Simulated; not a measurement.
# Cu2As2S2, r2SCAN: a self-consistent calculation at fixed positions

Program: an electronic-structure code (development build), plane waves with its own PAW datasets. The cell is a known structure type with other elements put in, then strained and with its atoms displaced. It was generated, and needn't be a real material.

## Input

Lengths are in Å, energies in eV and positions fractional. Keys for the starting density, mixing and convergence are left out.

```yaml
crystal:
  lattice:
    - [4.282286, 0.007825, -0.064696]
    - [0.007825, 4.122687, 0.042426]
    - [-0.101887, 0.066815, 6.558374]
  atoms:
    - { symbol: Cu, position: [0.956454, 0.023813, 0.979473] }
    - { symbol: Cu, position: [0.482622, 0.504178, 0.029938] }
    - { symbol: As, position: [0.513724, 0.979765, 0.67384] }
    - { symbol: As, position: [0.031228, 0.524921, 0.352912] }
    - { symbol: S, position: [0.530896, 0.018677, 0.250649] }
    - { symbol: S, position: [0.984006, 0.497418, 0.75786] }
kpoints:
  mp_grid: { grid: [4, 5, 3], shift: [0.0, 0.5, 0.0] }
magnetization:
  spin_polarized: false
scf:
  occupations: { method: cold, width: 0.0437 }
  lower_state_search: "off"
hamiltonian:
  pseudopotentials: { kind: paw }
  xc: r2scan
basis:
  ecutwfc: 500
```

## Result

- Free energy: -24799.7482 eV per cell, -4133.2914 eV per atom (its zero depends on the PAW datasets)
- Energy extrapolated to zero smearing: -24799.7482 eV per cell
- Valence electrons: 80
- k-points at the start of the run: 31
- Spin: not polarised

Electrons near each atom are the smooth valence density's integral over a sphere (radii in Å: Cu 1.40, As 1.40, S 1.32). The spheres may overlap, only waves up to 11 Å⁻¹ are summed, and the values aren't ionic charges.

| Atom | Electrons |
|---|---|
| Cu 1 | 18.30 |
| Cu 2 | 18.24 |
| As 3 | 13.63 |
| As 4 | 13.59 |
| S 5 | 5.14 |
| S 6 | 5.13 |

Long-wave Fourier components of the smooth valence density, as its integral over the cell times exp(-iG·r), in electrons:

| h k l | d, Å | Re | Im |
|---|---|---|---|
| 0 0 1 | 6.555 | 20.9 | 0.16 |
| 1 0 0 | 4.281 | -0.68 | 2.51 |
| 0 1 0 | 4.122 | -0.13 | 0.80 |
| 1 0 -1 | 3.636 | 1.49 | 10.5 |
| 1 0 1 | 3.535 | -4.71 | -3.67 |
| 0 1 1 | 3.522 | 1.49 | 13.2 |
| 0 1 -1 | 3.458 | 1.12 | -20.2 |
| 0 0 2 | 3.277 | 13.7 | 0.16 |
| 1 1 0 | 2.975 | 4.76 | 6.51 |
| 1 -1 0 | 2.963 | 3.02 | 10.4 |
| 1 -1 -1 | 2.737 | 37.4 | 8.01 |
| 1 1 -1 | 2.716 | 32.9 | 3.26 |
| 1 1 1 | 2.703 | 40.3 | -1.10 |
| 1 -1 1 | 2.664 | 33.8 | 4.74 |

This state isn't known to be the ground state.
